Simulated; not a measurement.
# PbTiO3, r2SCAN0: a self-consistent calculation at fixed positions

Program: an electronic-structure code (development build), plane waves with its own PAW datasets. The cell matches entry 2107528 of the Crystallography Open Database, at 1.017 times its volume per atom.

## Input

Lengths are in Å, energies in eV and positions fractional. Keys for the starting density, mixing and convergence are left out.

```yaml
crystal:
  lattice:
    - [3.97291402, 0.0, 0.0]
    - [0.0, 3.97291402, 0.0]
    - [0.0, 0.0, 4.0390907]
  atoms:
    - { symbol: Pb, position: [0.0, 0.0, 0.0] }
    - { symbol: Ti, position: [0.5, 0.5, 0.523], spin: 1.0 }
    - { symbol: O, position: [0.5, 0.5, 0.061] }
    - { symbol: O, position: [0.5, 0.0, 0.563] }
    - { symbol: O, position: [0.0, 0.5, 0.563] }
kpoints:
  mp_grid: { grid: [3, 3, 3], shift: [0, 0, 0] }
magnetization:
  spin_polarized: true
scf:
  occupations: { method: fermi_dirac }
hamiltonian:
  pseudopotentials: { kind: paw }
  xc: r2scan0
basis:
  ecutwfc: 500
```

## Result

The hybrid ran on the mesh above. Its free energy and density were then corrected to a 5×5×5 mesh, by adding the change that an r2SCAN run showed between the two meshes.

- Free energy: -16130.3880 eV per cell, -3226.0776 eV per atom (its zero depends on the PAW datasets)
- Valence electrons: 44
- k-points at the start of the run: 6
- Spin: collinear, with every site's spin moment under 0.01 μB

Electrons near each atom are the smooth valence density's integral over a sphere (radii in Å: Pb 1.40, Ti 1.40, O 0.95). The spheres may overlap, only waves up to 11 Å⁻¹ are summed, and the values aren't ionic charges.

| Atom | Electrons |
|---|---|
| Pb 1 | 11.73 |
| Ti 2 | 11.63 |
| O 3 | 5.74 |
| O 4 | 5.75 |
| O 5 | 5.75 |

Long-wave Fourier components of the smooth valence density, as its integral over the cell times exp(-iG·r), in electrons:

| h k l | d, Å | Re | Im |
|---|---|---|---|
| 0 0 1 | 4.039 | -3.81 | 3.25 |
| 0 1 0 | 3.973 | -4.30 | 0.00 |
| 1 0 0 | 3.973 | -4.30 | 0.00 |
| 0 1 1 | 2.832 | 9.62 | 0.67 |
| 0 1 -1 | 2.832 | 9.62 | -0.67 |
| 1 0 1 | 2.832 | 9.62 | 0.67 |
| 1 0 -1 | 2.832 | 9.62 | -0.67 |
| 1 1 0 | 2.809 | 9.27 | 0.00 |
| 1 -1 0 | 2.809 | 9.27 | 0.00 |
| 1 1 1 | 2.306 | 10.0 | -3.42 |
| 1 1 -1 | 2.306 | 10.0 | 3.42 |
| 1 -1 1 | 2.306 | 10.0 | -3.42 |
| 1 -1 -1 | 2.306 | 10.0 | 3.42 |
| 0 0 2 | 2.019 | 15.5 | -7.96 |

This state isn't known to be the ground state. A hybrid can settle in a wrong state on a partly filled d or f shell, so these values are doubtful.
